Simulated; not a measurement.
# In4S8Mn2, a composed functional: a self-consistent calculation at fixed positions

Program: an electronic-structure code (development build), plane waves with its own PAW datasets. The cell matches entry 1538640 of the Crystallography Open Database, at 0.967 times its volume per atom.

## Input

Lengths are in Å, energies in eV and positions fractional. Keys for the starting density, mixing and convergence are left out.

```yaml
crystal:
  lattice:
    - [0.0, 5.29587372, 5.29587372]
    - [5.29587372, 0.0, 5.29587372]
    - [5.29587372, 5.29587372, 0.0]
  atoms:
    - { symbol: In, position: [0.625, 0.625, 0.625] }
    - { symbol: In, position: [0.125, 0.625, 0.625] }
    - { symbol: In, position: [0.625, 0.625, 0.125] }
    - { symbol: In, position: [0.625, 0.125, 0.625] }
    - { symbol: S, position: [0.38, 0.38, 0.38] }
    - { symbol: S, position: [0.39, 0.87, 0.87] }
    - { symbol: S, position: [0.38, 0.38, 0.86] }
    - { symbol: S, position: [0.87, 0.39, 0.87] }
    - { symbol: S, position: [0.86, 0.38, 0.38] }
    - { symbol: S, position: [0.87, 0.87, 0.87] }
    - { symbol: S, position: [0.38, 0.86, 0.38] }
    - { symbol: S, position: [0.87, 0.87, 0.39] }
    - { symbol: Mn, position: [0.0, 0.0, 0.0], spin: 4.5 }
    - { symbol: Mn, position: [0.25, 0.25, 0.25], spin: -4.5 }
kpoints:
  mp_grid: { grid: [3, 3, 3], shift: [0.0, 0.0, 0.0] }
magnetization:
  spin_polarized: true
scf:
  occupations: { method: tetrahedron }
hamiltonian:
  pseudopotentials: { kind: paw }
  xc: { exchange: { pbe: 0.4, rpbe: 0.6 }, correlation: pbe }
basis:
  ecutwfc: 420
```

## Result

- Free energy: -37455.9107 eV per cell, -2675.4222 eV per atom (its zero depends on the PAW datasets)
- Valence electrons: 130
- k-points at the start of the run: 4
- Spin: collinear
- Total spin moment of the cell: about 0.0 μB

Electrons near each atom are the smooth valence density's integral over a sphere (radii in Å: In 1.40, S 1.32, Mn 1.40). The spheres may overlap, only waves up to 11 Å⁻¹ are summed, and the values aren't ionic charges. The spin moments are the program's own, from other spheres that don't overlap.

| Atom | Electrons | Spin moment, μB |
|---|---|---|
| In 1 | 11.46 | 0.00 |
| In 2 | 11.46 | 0.00 |
| In 3 | 11.46 | 0.00 |
| In 4 | 11.46 | 0.00 |
| S 5 | 5.43 | -0.04 |
| S 6 | 5.43 | 0.04 |
| S 7 | 5.43 | -0.04 |
| S 8 | 5.43 | 0.04 |
| S 9 | 5.43 | -0.04 |
| S 10 | 5.43 | 0.04 |
| S 11 | 5.43 | -0.04 |
| S 12 | 5.43 | 0.04 |
| Mn 13 | 14.16 | 4.00 |
| Mn 14 | 14.16 | -4.00 |

Long-wave Fourier components of the smooth valence density, as its integral over the cell times exp(-iG·r), in electrons:

| h k l | d, Å | Re | Im |
|---|---|---|---|
| 0 0 1 | 6.115 | -3.52 | 3.52 |
| 0 1 0 | 6.115 | -3.52 | 3.52 |
| 1 0 0 | 6.115 | -3.52 | 3.52 |
| 1 1 1 | 6.115 | -3.52 | -3.52 |
| 0 1 -1 | 3.745 | 23.1 | 0.00 |
| 1 0 -1 | 3.745 | 23.1 | 0.00 |
| 1 1 2 | 3.745 | 23.1 | 0.00 |
| 1 -1 0 | 3.745 | 23.1 | 0.00 |
| 1 2 1 | 3.745 | 23.1 | 0.00 |
| 2 1 1 | 3.745 | 23.1 | 0.00 |
| 0 1 2 | 3.193 | 21.6 | 21.6 |
| 0 2 1 | 3.193 | 21.6 | 21.6 |
| 1 0 2 | 3.193 | 21.6 | 21.6 |
| 1 1 -1 | 3.193 | 21.6 | -21.6 |

This state isn't known to be the ground state.
